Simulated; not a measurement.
# Ag3Tb2Ge3, a composed functional: a self-consistent calculation at fixed positions

Program: an electronic-structure code (development build), plane waves with its own PAW datasets. The cell is a crystal's, with a point defect. It was generated, and needn't be a real material.

## Input

Lengths are in Å, energies in eV and positions fractional. Keys for the starting density, mixing and convergence are left out.

```yaml
crystal:
  lattice:
    - [7.102544, 0.031003, 0.018276]
    - [-3.524423, 6.205916, 0.011004]
    - [0.010578, 0.013461, 4.133527]
  atoms:
    - { symbol: Ag, position: [0.994223, 0.97156, 0.035614] }
    - { symbol: Tb, position: [0.571242, 0.013963, 0.072162] }
    - { symbol: Tb, position: [0.011448, 0.60086, 0.049705] }
    - { symbol: Ge, position: [0.242174, 0.993924, 0.511485] }
    - { symbol: Ge, position: [0.77354, 0.760131, 0.484441] }
    - { symbol: Ge, position: [0.967664, 0.223686, 0.460074] }
    - { symbol: Ag, position: [0.320109, 0.656863, 0.49876] }
    - { symbol: Ag, position: [0.639992, 0.308759, 0.513834] }
kpoints:
  mp_grid: { grid: [3, 3, 4], shift: [0.5, 0.0, 0.0] }
magnetization:
  spin_polarized: false
scf:
  occupations: { method: fermi_dirac, width: 0.0861 }
  lower_state_search: "off"
hamiltonian:
  pseudopotentials: { kind: paw }
  xc: { exchange: b88, correlation: vwn5 }
basis:
  ecutwfc: 420
```

## Result

- Free energy: -56100.8932 eV per cell, -7012.6116 eV per atom (its zero depends on the PAW datasets)
- Energy extrapolated to zero smearing: -56100.6379 eV per cell
- Valence electrons: 137
- k-points at the start of the run: 19
- Spin: not polarised

Electrons near each atom are the smooth valence density's integral over a sphere (radii in Å: Ag 1.40, Tb 1.40, Ge 1.40). The spheres may overlap, only waves up to 11 Å⁻¹ are summed, and the values aren't ionic charges.

| Atom | Electrons |
|---|---|
| Ag 1 | 18.39 |
| Tb 2 | 17.00 |
| Tb 3 | 16.99 |
| Ge 4 | 13.04 |
| Ge 5 | 12.96 |
| Ge 6 | 12.93 |
| Ag 7 | 18.19 |
| Ag 8 | 18.26 |

Long-wave Fourier components of the smooth valence density, as its integral over the cell times exp(-iG·r), in electrons:

| h k l | d, Å | Re | Im |
|---|---|---|---|
| 0 1 0 | 6.221 | 19.9 | 10.3 |
| 1 0 0 | 6.191 | 15.3 | 6.67 |
| 1 -1 0 | 6.145 | -17.4 | -6.76 |
| 0 0 1 | 4.133 | -22.6 | -16.0 |
| 1 1 0 | 3.595 | 14.2 | 6.58 |
| 1 -2 0 | 3.568 | 22.3 | -11.2 |
| 2 -1 0 | 3.551 | 28.5 | 6.84 |
| 0 1 1 | 3.453 | 16.9 | 3.59 |
| 1 0 1 | 3.450 | 21.6 | -0.72 |
| 0 1 -1 | 3.433 | 12.8 | 14.7 |
| 1 -1 1 | 3.432 | 0.02 | 1.21 |
| 1 -1 -1 | 3.428 | -7.63 | -7.20 |
| 1 0 -1 | 3.426 | 14.5 | 9.84 |
| 0 2 0 | 3.111 | 3.42 | -13.4 |

This state isn't known to be the ground state.
